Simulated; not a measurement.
# Pu2Cl6, PBE: a self-consistent calculation at fixed positions

Program: an electronic-structure code (development build), plane waves with its own PAW datasets. The cell is a known structure type with other elements put in, at an estimated volume. It was generated, and needn't be a real material.

## Input

Lengths are in Å, energies in eV and positions fractional. Keys for the starting density, mixing and convergence are left out.

```yaml
crystal:
  lattice:
    - [3.42179367, 5.90696943, 0.0]
    - [3.42179367, -5.90696943, 0.0]
    - [2.26215503, 0.0, -5.93923575]
  atoms:
    - { symbol: Pu, position: [0.1662, 0.8338, 0.0], spin: 5.0 }
    - { symbol: Pu, position: [0.8338, 0.1662, 0.0], spin: 5.0 }
    - { symbol: Cl, position: [0.2199, 0.2199, 0.7525] }
    - { symbol: Cl, position: [0.7801, 0.7801, 0.2475] }
    - { symbol: Cl, position: [0.4187, 0.0635, 0.2463] }
    - { symbol: Cl, position: [0.9365, 0.5813, 0.7537] }
    - { symbol: Cl, position: [0.5813, 0.9365, 0.7537] }
    - { symbol: Cl, position: [0.0635, 0.4187, 0.2463] }
kpoints:
  mp_grid: { grid: [3, 3, 3], shift: [0.0, 0.0, 0.5] }
magnetization:
  spin_polarized: true
scf:
  occupations: { method: methfessel_paxton, width: 0.0376 }
hamiltonian:
  pseudopotentials: { kind: paw }
  xc: pbe
basis:
  ecutwfc: 420
```

## Result

- Free energy: -36635.9262 eV per cell, -4579.4908 eV per atom (its zero depends on the PAW datasets)
- Energy extrapolated to zero smearing: -36635.9263 eV per cell
- Valence electrons: 74
- k-points at the start of the run: 14 (the crystal's symmetry wasn't imposed)
- Spin: collinear
- Total spin moment of the cell: about 10.0 μB

Electrons near each atom are the smooth valence density's integral over a sphere (radii in Å: Pu 1.40, Cl 1.28). The spheres may overlap, only waves up to 11 Å⁻¹ are summed, and the values aren't ionic charges. The spin moments are the program's own, from other spheres that don't overlap.

| Atom | Electrons | Spin moment, μB |
|---|---|---|
| Pu 1 | 13.33 | 4.61 |
| Pu 2 | 13.33 | 4.61 |
| Cl 3 | 6.29 | -0.04 |
| Cl 4 | 6.29 | -0.04 |
| Cl 5 | 6.28 | -0.04 |
| Cl 6 | 6.28 | -0.04 |
| Cl 7 | 6.28 | -0.04 |
| Cl 8 | 6.28 | -0.04 |

Long-wave Fourier components of the smooth valence density, as the integral over the cell of the density times exp(-iG·r), in electrons:

| h k l | d, Å | Re | Im |
|---|---|---|---|
| 0 0 1 | 5.939 | 26.1 | 0.00 |
| 1 -1 0 | 5.907 | -15.1 | 0.00 |
| 1 0 0 | 5.624 | 15.1 | 0.00 |
| 0 1 0 | 5.624 | 15.1 | 0.00 |
| 0 1 1 | 4.925 | 12.8 | -0.01 |
| 1 0 1 | 4.925 | 12.8 | 0.01 |
| 1 -1 1 | 4.188 | -10.4 | 0.00 |
| 1 -1 -1 | 4.188 | -10.4 | 0.00 |
| 0 1 -1 | 3.564 | 8.27 | 0.00 |
| 1 0 -1 | 3.564 | 8.27 | 0.00 |
| 1 1 1 | 3.358 | 17.7 | 0.00 |
| 2 -1 0 | 3.353 | -16.3 | 0.00 |
| 1 -2 0 | 3.353 | -16.3 | 0.00 |
| 1 1 0 | 3.198 | -6.08 | 0.00 |

This state isn't known to be the ground state. An open f shell has many self-consistent states, and a run often ends in a higher one.
